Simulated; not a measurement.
# SnPd2Tb, PBE: a self-consistent calculation at fixed positions

Program: an electronic-structure code (development build), plane waves with its own PAW datasets. The cell matches entry 1523488 of the Crystallography Open Database, at 1.016 times its volume per atom.

## Input

Lengths are in Å, energies in eV and positions fractional. Keys for the starting density, mixing and convergence are left out.

```yaml
crystal:
  lattice:
    - [0.0, 3.385889, 3.385889]
    - [3.385889, 0.0, 3.385889]
    - [3.385889, 3.385889, 0.0]
  atoms:
    - { symbol: Sn, position: [0.0, 0.0, 0.0] }
    - { symbol: Pd, position: [0.25, 0.25, 0.25] }
    - { symbol: Pd, position: [0.75, 0.75, 0.75] }
    - { symbol: Tb, position: [0.5, 0.5, 0.5] }
kpoints:
  mp_grid: { grid: [5, 5, 5], shift: [0.0, 0.0, 0.0] }
magnetization:
  spin_polarized: false
scf:
  occupations: { method: fermi_dirac, width: 0.0203 }
  lower_state_search: "off"
hamiltonian:
  pseudopotentials: { kind: paw }
  xc: pbe
basis:
  ecutwfc: 420
```

## Result

- Free energy: -29911.1621 eV per cell, -7477.7905 eV per atom (its zero depends on the PAW datasets)
- Energy extrapolated to zero smearing: -29911.1334 eV per cell
- Valence electrons: 69
- k-points at the start of the run: 10
- Spin: not polarised

Electrons near each atom are the smooth valence density's integral over a sphere (radii in Å: Sn 1.40, Pd 1.40, Tb 1.40). The spheres may overlap, only waves up to 11 Å⁻¹ are summed, and the values aren't ionic charges.

| Atom | Electrons |
|---|---|
| Sn 1 | 12.29 |
| Pd 2 | 17.29 |
| Pd 3 | 17.29 |
| Tb 4 | 16.99 |

Long-wave Fourier components of the smooth valence density, as its integral over the cell times exp(-iG·r), in electrons:

| h k l | d, Å | Re | Im |
|---|---|---|---|
| 0 1 0 | 3.910 | -3.93 | 0.00 |
| 1 0 0 | 3.910 | -3.93 | 0.00 |
| 0 0 1 | 3.910 | -3.93 | 0.00 |
| 1 1 1 | 3.910 | -3.93 | 0.00 |
| 0 1 1 | 3.386 | -3.81 | 0.00 |
| 1 0 1 | 3.386 | -3.81 | 0.00 |
| 1 1 0 | 3.386 | -3.81 | 0.00 |
| 0 1 -1 | 2.394 | 34.7 | 0.00 |
| 1 0 -1 | 2.394 | 34.7 | 0.00 |
| 1 -1 0 | 2.394 | 34.7 | 0.00 |
| 1 1 2 | 2.394 | 34.7 | 0.00 |
| 1 2 1 | 2.394 | 34.7 | 0.00 |
| 2 1 1 | 2.394 | 34.7 | 0.00 |
| 0 1 2 | 2.042 | -2.57 | 0.00 |

A later search on this cell and these settings reached a state 14 meV per atom lower, so the state above isn't the ground state.
